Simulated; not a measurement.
# Ca2Al2F10, PBE: a self-consistent calculation at fixed positions

Program: an electronic-structure code (development build), plane waves with its own PAW datasets. The cell is strained, with displaced atoms. It was generated, and needn't be a real material.

## Input

Lengths are in Å, energies in eV and positions fractional. Keys for the starting density, mixing and convergence are left out.

```yaml
crystal:
  lattice:
    - [4.347766, 3.117669, -0.054787]
    - [4.484139, -3.305746, -0.052118]
    - [3.234984, -0.064336, -6.774209]
  atoms:
    - { symbol: Ca, position: [0.554053, 0.459222, 0.759782] }
    - { symbol: Ca, position: [0.467695, 0.566786, 0.23372] }
    - { symbol: Al, position: [0.994325, 0.019502, 0.999838] }
    - { symbol: Al, position: [0.014143, 0.96972, 0.504831] }
    - { symbol: F, position: [0.961407, 0.012105, 0.773486] }
    - { symbol: F, position: [0.049614, 0.978838, 0.248831] }
    - { symbol: F, position: [0.726789, 0.309606, 0.024513] }
    - { symbol: F, position: [0.723908, 0.277705, 0.462802] }
    - { symbol: F, position: [0.296072, 0.710035, 0.971026] }
    - { symbol: F, position: [0.324125, 0.723307, 0.526799] }
    - { symbol: F, position: [0.785093, 0.792552, 0.105479] }
    - { symbol: F, position: [0.195428, 0.235339, 0.403293] }
    - { symbol: F, position: [0.256686, 0.213962, 0.870748] }
    - { symbol: F, position: [0.796952, 0.759328, 0.618751] }
kpoints:
  mp_grid: { grid: [4, 4, 3], shift: [0.5, 0.5, 0.0] }
magnetization:
  spin_polarized: false
scf:
  occupations: { method: fermi_dirac, width: 0.0448 }
  lower_state_search: "off"
hamiltonian:
  pseudopotentials: { kind: paw }
  xc: pbe
basis:
  ecutwfc: 420
```

## Result

- Free energy: -12815.6072 eV per cell, -915.4005 eV per atom (its zero depends on the PAW datasets)
- Energy extrapolated to zero smearing: -12815.6072 eV per cell
- Valence electrons: 96
- k-points at the start of the run: 24
- Spin: not polarised

Electrons near each atom are the smooth valence density's integral over a sphere (radii in Å: Ca 1.40, Al 1.40, F 0.96). The spheres may overlap, only waves up to 11 Å⁻¹ are summed, and the values aren't ionic charges.

| Atom | Electrons |
|---|---|
| Ca 1 | 8.57 |
| Ca 2 | 8.49 |
| Al 3 | 4.35 |
| Al 4 | 4.29 |
| F 5 | 6.79 |
| F 6 | 6.79 |
| F 7 | 6.79 |
| F 8 | 6.74 |
| F 9 | 6.76 |
| F 10 | 6.77 |
| F 11 | 6.80 |
| F 12 | 6.76 |
| F 13 | 6.77 |
| F 14 | 6.81 |

Long-wave Fourier components of the smooth valence density, as its integral over the cell times exp(-iG·r), in electrons:

| h k l | d, Å | Re | Im |
|---|---|---|---|
| 0 0 1 | 6.735 | 1.90 | 1.26 |
| 0 1 0 | 5.084 | -0.73 | 1.75 |
| 1 0 0 | 4.894 | -0.97 | 1.21 |
| 0 1 1 | 4.754 | 1.60 | 0.79 |
| 1 0 1 | 4.605 | -3.19 | -0.11 |
| 1 1 1 | 4.356 | -0.63 | 0.24 |
| 1 1 0 | 3.960 | 28.3 | -4.29 |
| 0 1 -1 | 3.599 | -1.74 | 1.44 |
| 1 0 -1 | 3.526 | 0.48 | 1.99 |
| 1 1 2 | 3.415 | 2.93 | 0.85 |
| 0 0 2 | 3.367 | 3.09 | 1.99 |
| 0 1 2 | 3.263 | 20.2 | 1.26 |
| 1 0 2 | 3.216 | 17.2 | 1.12 |
| 1 -1 0 | 3.209 | 23.7 | -0.17 |

This state isn't known to be the ground state.
